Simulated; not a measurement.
# Cs2Ta2I6, PBE: a self-consistent calculation at fixed positions

Program: an electronic-structure code (development build), plane waves with its own PAW datasets. The cell is a crystal's, with a point defect. It was generated, and needn't be a real material.

## Input

Lengths are in Å, energies in eV and positions fractional. Keys for the starting density, mixing and convergence are left out.

```yaml
crystal:
  lattice:
    - [7.986825, 0.286644, 0.096073]
    - [-3.745171, 6.99426, -0.277426]
    - [0.081621, -0.225031, 6.826476]
  atoms:
    - { symbol: Cs, position: [0.309869, 0.650997, 0.759893] }
    - { symbol: Cs, position: [0.676054, 0.334974, 0.253324] }
    - { symbol: Ta, position: [0.150621, 0.829014, 0.263987] }
    - { symbol: I, position: [0.328369, 0.167172, 0.766978] }
    - { symbol: I, position: [0.174703, 0.332476, 0.265783] }
    - { symbol: I, position: [0.840276, 0.168739, 0.739547] }
    - { symbol: I, position: [0.663516, 0.835701, 0.256989] }
    - { symbol: I, position: [0.82539, 0.662464, 0.743589] }
    - { symbol: Ta, position: [0.998812, 0.996081, 0.991505] }
    - { symbol: I, position: [0.99493, 0.98185, 0.482205] }
kpoints:
  mp_grid: { grid: [3, 3, 3], shift: [0.5, 0.5, 0.5] }
magnetization:
  spin_polarized: true
scf:
  occupations: { method: cold, width: 0.127 }
hamiltonian:
  pseudopotentials: { kind: paw }
  xc: pbe
total_charge: 1
basis:
  ecutwfc: 420
```

## Result

- Free energy: -76288.7842 eV per cell, -7628.8784 eV per atom (its zero depends on the PAW datasets)
- Energy extrapolated to zero smearing: -76288.7812 eV per cell
- Valence electrons: 145
- k-points at the start of the run: 14
- Spin: collinear
- Total spin moment of the cell: about 3.0 μB

Electrons near each atom are the smooth valence density's integral over a sphere (radii in Å: Cs 1.40, Ta 1.40, I 1.40). The spheres may overlap, only waves up to 11 Å⁻¹ are summed, and the values aren't ionic charges. The spin moments are the program's own, from other spheres that don't overlap.

| Atom | Electrons | Spin moment, μB |
|---|---|---|
| Cs 1 | 6.66 | 0.00 |
| Cs 2 | 6.67 | 0.02 |
| Ta 3 | 11.02 | 0.85 |
| I 4 | 15.10 | 0.01 |
| I 5 | 15.09 | -0.01 |
| I 6 | 15.16 | 0.00 |
| I 7 | 15.10 | -0.02 |
| I 8 | 15.11 | 0.01 |
| Ta 9 | 10.88 | 0.84 |
| I 10 | 15.29 | -0.07 |

Long-wave Fourier components of the smooth valence density, as its integral over the cell times exp(-iG·r), in electrons:

| h k l | d, Å | Re | Im |
|---|---|---|---|
| 1 0 0 | 7.176 | 34.3 | 3.73 |
| 0 1 0 | 7.112 | 31.3 | -2.26 |
| 0 0 1 | 6.814 | -6.60 | 2.97 |
| 1 -1 0 | 6.749 | 37.8 | 2.10 |
| 0 1 -1 | 5.092 | -14.6 | -1.93 |
| 1 0 -1 | 4.963 | 3.40 | -3.70 |
| 1 -1 1 | 4.932 | 12.6 | -4.19 |
| 1 0 1 | 4.920 | -15.7 | -0.16 |
| 0 1 1 | 4.765 | 7.73 | -1.95 |
| 1 -1 -1 | 4.669 | -19.8 | 1.82 |
| 1 1 0 | 4.210 | 1.47 | 2.57 |
| 2 -1 0 | 3.985 | 8.97 | -3.20 |
| 1 -2 0 | 3.952 | 8.56 | -1.89 |
| 1 1 -1 | 3.655 | -6.18 | -4.30 |

This state isn't known to be the ground state.
